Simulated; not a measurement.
# C4O4, PBE: a self-consistent calculation at fixed positions

Program: an electronic-structure code (development build), plane waves with its own PAW datasets. The cell is strained, with displaced atoms. It was generated, and needn't be a real material.

## Input

Lengths are in Å, energies in eV and positions fractional. Keys for the starting density, mixing and convergence are left out.

```yaml
crystal:
  lattice:
    - [5.62151545, 0.00497652, -0.03897522]
    - [0.00497652, 5.68941589, -0.00309188]
    - [-0.03897522, -0.00309188, 5.71116136]
  atoms:
    - { symbol: C, position: [0.94731342, 0.94958232, 0.95948171] }
    - { symbol: C, position: [0.55554094, 0.04071098, 0.44166365] }
    - { symbol: C, position: [0.4624074, 0.56475011, 0.040948] }
    - { symbol: C, position: [0.04226331, 0.46105133, 0.53174786] }
    - { symbol: O, position: [0.05422107, 0.06881938, 0.06811055] }
    - { symbol: O, position: [0.42409545, 0.93365446, 0.57465028] }
    - { symbol: O, position: [0.56987588, 0.43738196, 0.92516193] }
    - { symbol: O, position: [0.93196765, 0.58240534, 0.42725383] }
kpoints:
  mp_grid: { grid: [3, 3, 3], shift: [0.0, 0.0, 0.0] }
magnetization:
  spin_polarized: false
scf:
  occupations: { method: tetrahedron }
  lower_state_search: "off"
hamiltonian:
  pseudopotentials: { kind: paw }
  xc: pbe
basis:
  ecutwfc: 420
```

## Result

- Free energy: -3265.8737 eV per cell, -408.2342 eV per atom (its zero depends on the PAW datasets)
- Valence electrons: 40
- k-points at the start of the run: 14
- Spin: not polarised

Electrons near each atom are the smooth valence density's integral over a sphere (radii in Å: C 1.06, O 0.95). The spheres may overlap, only waves up to 11 Å⁻¹ are summed, and the values aren't ionic charges.

| Atom | Electrons |
|---|---|
| C 1 | 4.96 |
| C 2 | 4.21 |
| C 3 | 4.59 |
| C 4 | 4.93 |
| O 5 | 6.07 |
| O 6 | 5.80 |
| O 7 | 5.94 |
| O 8 | 6.06 |

Long-wave Fourier components of the smooth valence density, as its integral over the cell times exp(-iG·r), in electrons:

| h k l | d, Å | Re | Im |
|---|---|---|---|
| 0 0 1 | 5.711 | 0.15 | -0.23 |
| 0 1 0 | 5.689 | 0.27 | 1.25 |
| 1 0 0 | 5.621 | 0.35 | 0.80 |
| 1 0 -1 | 4.034 | -0.56 | 5.75 |
| 0 1 -1 | 4.033 | -0.01 | -4.08 |
| 0 1 1 | 4.028 | 0.25 | -4.45 |
| 1 1 0 | 4.002 | 0.33 | -4.21 |
| 1 -1 0 | 3.995 | 0.28 | -4.10 |
| 1 0 1 | 3.979 | 0.22 | -4.36 |
| 1 1 -1 | 3.294 | 21.2 | -1.89 |
| 1 -1 -1 | 3.288 | 21.1 | 1.63 |
| 1 1 1 | 3.261 | 22.2 | 0.79 |
| 1 -1 1 | 3.260 | 21.8 | 0.28 |
| 0 0 2 | 2.855 | 17.0 | 0.69 |

This state isn't known to be the ground state.
